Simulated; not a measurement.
# NH3, PBE: a self-consistent calculation at fixed positions

Program: an electronic-structure code (development build), plane waves with its own PAW datasets. The system is an isolated atom, molecule or cluster in a periodic box.

## Input

Lengths are in Å, energies in eV and positions fractional. Keys for the starting density, mixing and convergence are left out.

```yaml
crystal:
  lattice:
    - [8.909612, 0.0, 0.0]
    - [0.0, 9.783908, 0.0]
    - [0.0, 0.0, 9.888403]
  atoms:
    - { symbol: "N", position: [0.479274005, 0.498441755, 0.534965149] }
    - { symbol: H, position: [0.461489458, 0.535276707, 0.415809487] }
    - { symbol: H, position: [0.519004952, 0.579749527, 0.584190513] }
    - { symbol: H, position: [0.538510542, 0.420250473, 0.534702438] }
kpoints:
  mp_grid: { grid: [1, 1, 1], shift: [0.0, 0.0, 0.0] }
magnetization:
  spin_polarized: false
scf:
  occupations: { method: fermi_dirac }
  lower_state_search: "off"
hamiltonian:
  pseudopotentials: { kind: paw }
  xc: pbe
basis:
  ecutwfc: 420
```

## Result

- Free energy: -431.6947 eV per cell, -107.9237 eV per atom (its zero depends on the PAW datasets)
- Energy extrapolated to zero smearing: -431.6947 eV per cell
- Valence electrons: 8
- k-points at the start of the run: 1
- Spin: not polarised

Electrons near each atom are the smooth valence density's integral over a sphere (radii in Å: N 1.02, H 0.66). The spheres may overlap, only waves up to 11 Å⁻¹ are summed, and the values aren't ionic charges.

| Atom | Electrons |
|---|---|
| N 1 | 5.35 |
| H 2 | 0.65 |
| H 3 | 0.99 |
| H 4 | 1.14 |

Long-wave Fourier components of the smooth valence density, as its integral over the cell times exp(-iG·r), in electrons:

| h k l | d, Å | Re | Im |
|---|---|---|---|
| 0 0 1 | 9.888 | -7.32 | 1.32 |
| 0 1 0 | 9.784 | -7.47 | 0.12 |
| 1 0 0 | 8.910 | -7.43 | -0.64 |
| 0 1 1 | 6.955 | 6.84 | -1.28 |
| 0 1 -1 | 6.955 | 6.84 | 1.16 |
| 1 0 1 | 6.619 | 6.84 | -0.66 |
| 1 0 -1 | 6.619 | 6.78 | 1.82 |
| 1 1 0 | 6.588 | 6.99 | 0.52 |
| 1 -1 0 | 6.588 | 6.91 | 0.75 |
| 1 1 1 | 5.482 | -6.45 | 0.60 |
| 1 1 -1 | 5.482 | -6.38 | -1.63 |
| 1 -1 1 | 5.482 | -6.37 | 0.53 |
| 1 -1 -1 | 5.482 | -6.30 | -1.80 |
| 0 0 2 | 4.944 | 5.59 | -2.27 |

This state isn't known to be the ground state.
